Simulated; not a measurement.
# NGeCa3, r2SCAN: a self-consistent calculation at fixed positions

Program: an electronic-structure code (development build), plane waves with its own PAW datasets. The cell is strained, with displaced atoms. It was generated, and needn't be a real material.

## Input

Lengths are in Å, energies in eV and positions fractional. Keys for the starting density, mixing and convergence are left out.

```yaml
crystal:
  lattice:
    - [4.68651, -0.024347, -0.023003]
    - [-0.024347, 4.652395, 0.006264]
    - [-0.023003, 0.006264, 4.783257]
  atoms:
    - { symbol: "N", position: [0.507808, 0.50112, 0.551176] }
    - { symbol: Ge, position: [0.062631, 0.005331, 0.996221] }
    - { symbol: Ca, position: [0.003997, 0.479076, 0.541084] }
    - { symbol: Ca, position: [0.455655, 0.99604, 0.499497] }
    - { symbol: Ca, position: [0.46973, 0.495269, 0.037572] }
kpoints:
  mp_grid: { grid: [4, 4, 4], shift: [0.0, 0.5, 0.5] }
magnetization:
  spin_polarized: false
scf:
  occupations: { method: fermi_dirac }
  lower_state_search: "off"
hamiltonian:
  pseudopotentials: { kind: paw }
  xc: r2scan
basis:
  ecutwfc: 500
```

## Result

- Free energy: -10156.5290 eV per cell, -2031.3058 eV per atom (its zero depends on the PAW datasets)
- Energy extrapolated to zero smearing: -10156.4780 eV per cell
- Valence electrons: 49
- k-points at the start of the run: 32
- Spin: not polarised

Electrons near each atom are the smooth valence density's integral over a sphere (radii in Å: N 1.02, Ge 1.40, Ca 1.40). The spheres may overlap, only waves up to 11 Å⁻¹ are summed, and the values aren't ionic charges.

| Atom | Electrons |
|---|---|
| N 1 | 4.85 |
| Ge 2 | 12.91 |
| Ca 3 | 8.62 |
| Ca 4 | 8.65 |
| Ca 5 | 8.61 |

Long-wave Fourier components of the smooth valence density, as its integral over the cell times exp(-iG·r), in electrons:

| h k l | d, Å | Re | Im |
|---|---|---|---|
| 0 0 1 | 4.783 | 0.08 | 1.91 |
| 1 0 0 | 4.686 | -0.64 | -8.07 |
| 0 1 0 | 4.652 | -0.09 | -1.38 |
| 1 0 -1 | 3.364 | 7.65 | -5.43 |
| 0 1 1 | 3.339 | 8.02 | -1.07 |
| 1 0 1 | 3.331 | 7.17 | -1.49 |
| 0 1 -1 | 3.331 | 7.68 | 1.20 |
| 1 -1 0 | 3.319 | 7.66 | -3.42 |
| 1 1 0 | 3.284 | 7.32 | -5.62 |
| 1 -1 -1 | 2.738 | 20.3 | -0.51 |
| 1 -1 1 | 2.716 | 20.4 | -3.00 |
| 1 1 -1 | 2.714 | 19.4 | 0.80 |
| 1 1 1 | 2.701 | 20.4 | -1.69 |
| 0 0 2 | 2.392 | 23.0 | -5.55 |

This state isn't known to be the ground state.
